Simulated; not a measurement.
# O6Li4Si2, a composed functional: a self-consistent calculation at fixed positions

Program: an electronic-structure code (development build), plane waves with its own PAW datasets. The cell matches entry 2310662 of the Crystallography Open Database, at 0.978 times its volume per atom.

## Input

Lengths are in Å, energies in eV and positions fractional. Keys for the starting density, mixing and convergence are left out.

```yaml
crystal:
  lattice:
    - [4.64516316, 2.67742043, 0.0]
    - [4.64516316, -2.67742043, 0.0]
    - [0.0, 0.0, -4.64020038]
  atoms:
    - { symbol: O, position: [0.462, 0.82, 0.55] }
    - { symbol: O, position: [0.538, 0.18, 0.05] }
    - { symbol: O, position: [0.18, 0.538, 0.55] }
    - { symbol: O, position: [0.82, 0.462, 0.05] }
    - { symbol: O, position: [0.1, 0.9, 0.14] }
    - { symbol: O, position: [0.9, 0.1, 0.64] }
    - { symbol: Li, position: [0.48, 0.84, 0.0] }
    - { symbol: Li, position: [0.52, 0.16, 0.5] }
    - { symbol: Li, position: [0.16, 0.52, 0.0] }
    - { symbol: Li, position: [0.84, 0.48, 0.5] }
    - { symbol: Si, position: [0.164, 0.836, 0.463] }
    - { symbol: Si, position: [0.836, 0.164, 0.963] }
kpoints:
  mp_grid: { grid: [4, 4, 4], shift: [0.0, 0.0, 0.0] }
magnetization:
  spin_polarized: false
scf:
  occupations: { method: methfessel_paxton, width: 0.0487 }
  lower_state_search: "off"
hamiltonian:
  pseudopotentials: { kind: paw }
  xc: { exchange: { slater: 0.19, pbe: 0.81 }, correlation: lda }
basis:
  ecutwfc: 420
```

## Result

- Free energy: -5553.5462 eV per cell, -462.7955 eV per atom (its zero depends on the PAW datasets)
- Energy extrapolated to zero smearing: -5553.5462 eV per cell
- Valence electrons: 56
- k-points at the start of the run: 21
- Spin: not polarised

Electrons near each atom are the smooth valence density's integral over a sphere (radii in Å: O 0.95, Li 1.40, Si 1.40). The spheres may overlap, only waves up to 11 Å⁻¹ are summed, and the values aren't ionic charges.

| Atom | Electrons |
|---|---|
| O 1 | 5.87 |
| O 2 | 5.87 |
| O 3 | 5.87 |
| O 4 | 5.87 |
| O 5 | 6.12 |
| O 6 | 6.12 |
| Li 7 | 3.44 |
| Li 8 | 3.44 |
| Li 9 | 3.44 |
| Li 10 | 3.44 |
| Si 11 | 7.94 |
| Si 12 | 7.94 |

Long-wave Fourier components of the smooth valence density, as its integral over the cell times exp(-iG·r), in electrons:

| h k l | d, Å | Re | Im |
|---|---|---|---|
| 1 1 0 | 4.645 | 6.59 | 0.00 |
| 1 0 0 | 4.639 | 2.68 | 0.00 |
| 0 1 0 | 4.639 | 2.68 | 0.00 |
| 0 1 1 | 3.281 | 1.35 | -5.19 |
| 0 1 -1 | 3.281 | -1.35 | -5.19 |
| 1 0 1 | 3.281 | -1.35 | 5.19 |
| 1 0 -1 | 3.281 | 1.35 | 5.19 |
| 1 2 0 | 2.681 | 17.1 | 0.00 |
| 2 1 0 | 2.681 | 17.1 | 0.00 |
| 1 -1 0 | 2.677 | -13.3 | 0.00 |
| 2 2 0 | 2.323 | -9.77 | 0.00 |
| 1 2 1 | 2.321 | 7.18 | 7.59 |
| 1 2 -1 | 2.321 | -7.18 | 7.59 |
| 2 1 1 | 2.321 | -7.18 | -7.59 |

This state isn't known to be the ground state.
